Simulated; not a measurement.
# Au2F2Sb2, PBE: a self-consistent calculation at fixed positions

Program: an electronic-structure code (development build), plane waves with its own PAW datasets. The cell is a known structure type with other elements put in, at an estimated volume. It was generated, and needn't be a real material.

## Input

Lengths are in Å, energies in eV and positions fractional. Keys for the starting density, mixing and convergence are left out.

```yaml
crystal:
  lattice:
    - [4.237181, 0.0, 0.0]
    - [-2.11859, 3.669509, 0.0]
    - [0.0, 0.0, 8.30116]
  atoms:
    - { symbol: Au, position: [0.0, 0.0, 0.0] }
    - { symbol: Au, position: [0.0, 0.0, 0.5] }
    - { symbol: F, position: [0.3333, 0.6667, 0.25] }
    - { symbol: F, position: [0.6666, 0.3333, 0.75] }
    - { symbol: Sb, position: [0.3333, 0.6667, 0.75] }
    - { symbol: Sb, position: [0.6666, 0.3333, 0.25] }
kpoints:
  mp_grid: { grid: [5, 5, 2], shift: [0.0, 0.0, 0.0] }
magnetization:
  spin_polarized: false
scf:
  occupations: { method: fermi_dirac }
  lower_state_search: "off"
hamiltonian:
  pseudopotentials: { kind: paw }
  xc: pbe
basis:
  ecutwfc: 420
```

## Result

- Free energy: -40881.8189 eV per cell, -6813.6365 eV per atom (its zero depends on the PAW datasets)
- Energy extrapolated to zero smearing: -40881.7667 eV per cell
- Valence electrons: 82
- k-points at the start of the run: 18
- Spin: not polarised

Electrons near each atom are the smooth valence density's integral over a sphere (radii in Å: Au 1.40, F 0.96, Sb 1.40). The spheres may overlap, only waves up to 11 Å⁻¹ are summed, and the values aren't ionic charges.

| Atom | Electrons |
|---|---|
| Au 1 | 17.66 |
| Au 2 | 17.66 |
| F 3 | 6.65 |
| F 4 | 6.65 |
| Sb 5 | 12.68 |
| Sb 6 | 12.68 |

Long-wave Fourier components of the smooth valence density, as its integral over the cell times exp(-iG·r), in electrons:

| h k l | d, Å | Re | Im |
|---|---|---|---|
| 0 0 2 | 4.151 | -4.69 | 0.00 |
| 0 1 0 | 3.670 | 11.2 | 0.00 |
| 1 0 0 | 3.670 | 11.1 | -0.01 |
| 1 -1 0 | 3.670 | 11.1 | -0.01 |
| 0 1 1 | 3.356 | -6.50 | 0.00 |
| 0 1 -1 | 3.356 | 6.50 | 0.00 |
| 1 0 1 | 3.356 | 6.50 | 0.00 |
| 1 0 -1 | 3.356 | -6.50 | 0.00 |
| 1 -1 1 | 3.356 | -6.50 | 0.00 |
| 1 -1 -1 | 3.356 | 6.50 | 0.00 |
| 0 1 2 | 2.749 | 34.8 | 0.00 |
| 0 1 -2 | 2.749 | 34.8 | 0.00 |
| 1 0 2 | 2.749 | 34.8 | 0.00 |
| 1 0 -2 | 2.749 | 34.8 | 0.00 |

This state isn't known to be the ground state.
